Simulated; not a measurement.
# Cs4P6, PBEsol: a self-consistent calculation at fixed positions

Program: an electronic-structure code (development build), plane waves with its own PAW datasets. The cell is disordered. It was generated, and needn't be a real material.

## Input

Lengths are in Å, energies in eV and positions fractional. Keys for the starting density, mixing and convergence are left out.

```yaml
crystal:
  lattice:
    - [7.790751, 0.793056, -0.305051]
    - [0.249292, 7.177694, -0.395486]
    - [-0.077741, 0.560835, 6.612135]
  atoms:
    - { symbol: Cs, position: [0.454236, 0.615377, 0.114596] }
    - { symbol: Cs, position: [0.486596, 0.118941, 0.797609] }
    - { symbol: P, position: [0.674604, 0.43841, 0.540555] }
    - { symbol: P, position: [0.066788, 0.66246, 0.315876] }
    - { symbol: P, position: [0.657519, 0.894403, 0.40599] }
    - { symbol: P, position: [0.196213, 0.482834, 0.651863] }
    - { symbol: P, position: [0.430787, 0.688962, 0.612773] }
    - { symbol: P, position: [0.878634, 0.55049, 0.03872] }
    - { symbol: Cs, position: [0.156642, 0.197359, 0.271282] }
    - { symbol: Cs, position: [0.003129, 0.902883, 0.766117] }
kpoints:
  mp_grid: { grid: [3, 3, 3], shift: [0.0, 0.5, 0.5] }
magnetization:
  spin_polarized: false
scf:
  occupations: { method: fermi_dirac }
  lower_state_search: "off"
hamiltonian:
  pseudopotentials: { kind: paw }
  xc: pbesol
basis:
  ecutwfc: 420
```

## Result

- Free energy: -26779.7000 eV per cell, -2677.9700 eV per atom (its zero depends on the PAW datasets)
- Energy extrapolated to zero smearing: -26779.5554 eV per cell
- Valence electrons: 66
- k-points at the start of the run: 14
- Spin: not polarised

Electrons near each atom are the smooth valence density's integral over a sphere (radii in Å: Cs 1.40, P 1.39). The spheres may overlap, only waves up to 11 Å⁻¹ are summed, and the values aren't ionic charges.

| Atom | Electrons |
|---|---|
| Cs 1 | 6.72 |
| Cs 2 | 6.70 |
| P 3 | 3.96 |
| P 4 | 4.07 |
| P 5 | 3.94 |
| P 6 | 4.14 |
| P 7 | 4.16 |
| P 8 | 4.01 |
| Cs 9 | 6.70 |
| Cs 10 | 6.70 |

Long-wave Fourier components of the smooth valence density, as its integral over the cell times exp(-iG·r), in electrons:

| h k l | d, Å | Re | Im |
|---|---|---|---|
| 1 0 0 | 7.754 | -2.74 | -6.04 |
| 0 1 0 | 7.120 | -4.68 | 6.76 |
| 0 0 1 | 6.626 | -3.58 | 2.05 |
| 1 1 0 | 5.650 | -1.44 | 1.48 |
| 1 0 -1 | 5.157 | 1.91 | 3.03 |
| 0 1 1 | 4.938 | -0.27 | 6.09 |
| 1 0 1 | 4.926 | -1.08 | -3.31 |
| 1 -1 0 | 4.915 | 4.36 | 0.62 |
| 0 1 -1 | 4.768 | -0.89 | -5.90 |
| 1 1 -1 | 4.312 | 8.51 | -5.31 |
| 1 1 1 | 4.287 | -8.70 | 2.49 |
| 1 -1 -1 | 4.053 | -5.69 | 0.07 |
| 2 0 0 | 3.877 | 9.84 | -4.75 |
| 1 -1 1 | 3.850 | 6.02 | -6.66 |

This state isn't known to be the ground state.
